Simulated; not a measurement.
# AuCa2, PBE: a self-consistent calculation at fixed positions

Program: an electronic-structure code (development build), plane waves with its own PAW datasets. The cell is a known structure type with other elements put in, then strained and with its atoms displaced. It was generated, and needn't be a real material.

## Input

Lengths are in Å, energies in eV and positions fractional. Keys for the starting density, mixing and convergence are left out.

```yaml
crystal:
  lattice:
    - [-0.019312, 3.439405, 3.458701]
    - [3.459392, -0.016467, 3.455856]
    - [3.454287, 3.431454, -0.011362]
  atoms:
    - { symbol: Au, position: [0.056322, 0.007568, 0.046164] }
    - { symbol: Ca, position: [0.274292, 0.220309, 0.254368] }
    - { symbol: Ca, position: [0.753797, 0.74961, 0.713147] }
kpoints:
  mp_grid: { grid: [5, 5, 5], shift: [0.0, 0.0, 0.5] }
magnetization:
  spin_polarized: false
scf:
  occupations: { method: fermi_dirac }
  lower_state_search: "off"
hamiltonian:
  pseudopotentials: { kind: paw }
  xc: pbe
basis:
  ecutwfc: 420
```

## Result

- Free energy: -16783.8593 eV per cell, -5594.6198 eV per atom (its zero depends on the PAW datasets)
- Energy extrapolated to zero smearing: -16783.8159 eV per cell
- Valence electrons: 39
- k-points at the start of the run: 63
- Spin: not polarised

Electrons near each atom are the smooth valence density's integral over a sphere (radii in Å: Au 1.40, Ca 1.40). The spheres may overlap, only waves up to 11 Å⁻¹ are summed, and the values aren't ionic charges.

| Atom | Electrons |
|---|---|
| Au 1 | 17.99 |
| Ca 2 | 8.60 |
| Ca 3 | 8.56 |

Long-wave Fourier components of the smooth valence density, as its integral over the cell times exp(-iG·r), in electrons:

| h k l | d, Å | Re | Im |
|---|---|---|---|
| 1 0 0 | 4.004 | 12.6 | -4.93 |
| 0 1 0 | 4.000 | 15.6 | -0.58 |
| 0 0 1 | 3.992 | 12.0 | -4.34 |
| 1 1 1 | 3.974 | 12.3 | -9.06 |
| 0 1 1 | 3.466 | 0.19 | -6.80 |
| 1 1 0 | 3.463 | -0.34 | -5.22 |
| 1 0 1 | 3.444 | -1.72 | -8.04 |
| 1 0 -1 | 2.455 | 18.5 | -2.34 |
| 1 -1 0 | 2.452 | 18.0 | -4.52 |
| 1 2 1 | 2.445 | 16.0 | -4.45 |
| 0 1 -1 | 2.445 | 18.2 | 2.21 |
| 2 1 1 | 2.439 | 13.8 | -7.89 |
| 1 1 2 | 2.434 | 13.9 | -5.88 |
| 1 -1 -1 | 2.095 | 7.69 | -0.09 |

This state isn't known to be the ground state.
